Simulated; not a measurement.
# Cs2CuBrF2, r2SCAN: a self-consistent calculation at fixed positions

Program: an electronic-structure code (development build), plane waves with its own PAW datasets. The cell is a known structure type with other elements put in, then strained and with its atoms displaced. It was generated, and needn't be a real material.

## Input

Lengths are in Å, energies in eV and positions fractional. Keys for the starting density, mixing and convergence are left out.

```yaml
crystal:
  lattice:
    - [4.541939, 0.042436, -0.023846]
    - [-2.234219, 3.899863, 0.039886]
    - [-2.313339, 1.359767, 10.428372]
  atoms:
    - { symbol: Cs, position: [0.750621, 0.272744, 0.2103] }
    - { symbol: Cs, position: [0.159652, 0.765482, 0.755235] }
    - { symbol: Cu, position: [0.442536, 0.488199, 0.529842], spin: 0.19 }
    - { symbol: Br, position: [0.038552, 0.003095, 0.003411] }
    - { symbol: F, position: [0.510484, 0.563692, 0.345761] }
    - { symbol: F, position: [0.57407, 0.394744, 0.685065] }
kpoints:
  mp_grid: { grid: [5, 5, 2], shift: [0.5, 0.0, 0.5] }
magnetization:
  spin_polarized: true
scf:
  occupations: { method: fermi_dirac }
  lower_state_search: "off"
hamiltonian:
  pseudopotentials: { kind: paw }
  xc: r2scan
total_charge: 1
basis:
  ecutwfc: 500
```

## Result

- Free energy: -22422.4036 eV per cell, -3737.0673 eV per atom (its zero depends on the PAW datasets)
- Valence electrons: 57
- Spin: collinear
- Total spin moment of the cell: about 1.0 μB

Electrons near each atom are the smooth valence density's integral over a sphere (radii in Å: Cs 1.40, Cu 1.40, Br 1.40, F 0.96). The spheres may overlap, only waves up to 11 Å⁻¹ are summed, and the values aren't ionic charges. The spin moments are the program's own, from other spheres that don't overlap.

| Atom | Electrons | Spin moment, μB |
|---|---|---|
| Cs 1 | 6.67 | 0.01 |
| Cs 2 | 6.72 | 0.01 |
| Cu 3 | 18.85 | 0.33 |
| Br 4 | 5.92 | 0.45 |
| F 5 | 6.65 | 0.05 |
| F 6 | 6.84 | 0.04 |

Long-wave Fourier components of the smooth valence density, as its integral over the cell times exp(-iG·r), in electrons:

| h k l | d, Å | Re | Im |
|---|---|---|---|
| 0 0 1 | 10.406 | -15.9 | 4.11 |
| 0 0 2 | 5.203 | 2.87 | -7.48 |
| 1 0 0 | 3.930 | -20.0 | -2.73 |
| 0 1 0 | 3.883 | -22.4 | -2.59 |
| 1 -1 -1 | 3.876 | -24.6 | -5.59 |
| 1 0 -1 | 3.842 | 17.3 | 4.57 |
| 0 1 1 | 3.815 | 21.4 | -1.48 |
| 1 -1 0 | 3.767 | 19.6 | -3.25 |
| 1 0 1 | 3.530 | 29.4 | 3.41 |
| 1 -1 -2 | 3.510 | 24.4 | 9.53 |
| 0 1 -1 | 3.483 | 25.6 | 2.12 |
| 0 0 3 | 3.469 | -0.99 | 3.54 |
| 1 0 -2 | 3.349 | -7.64 | -11.3 |
| 0 1 2 | 3.342 | -12.5 | 4.04 |

This state isn't known to be the ground state. It didn't hold when the run was restarted.
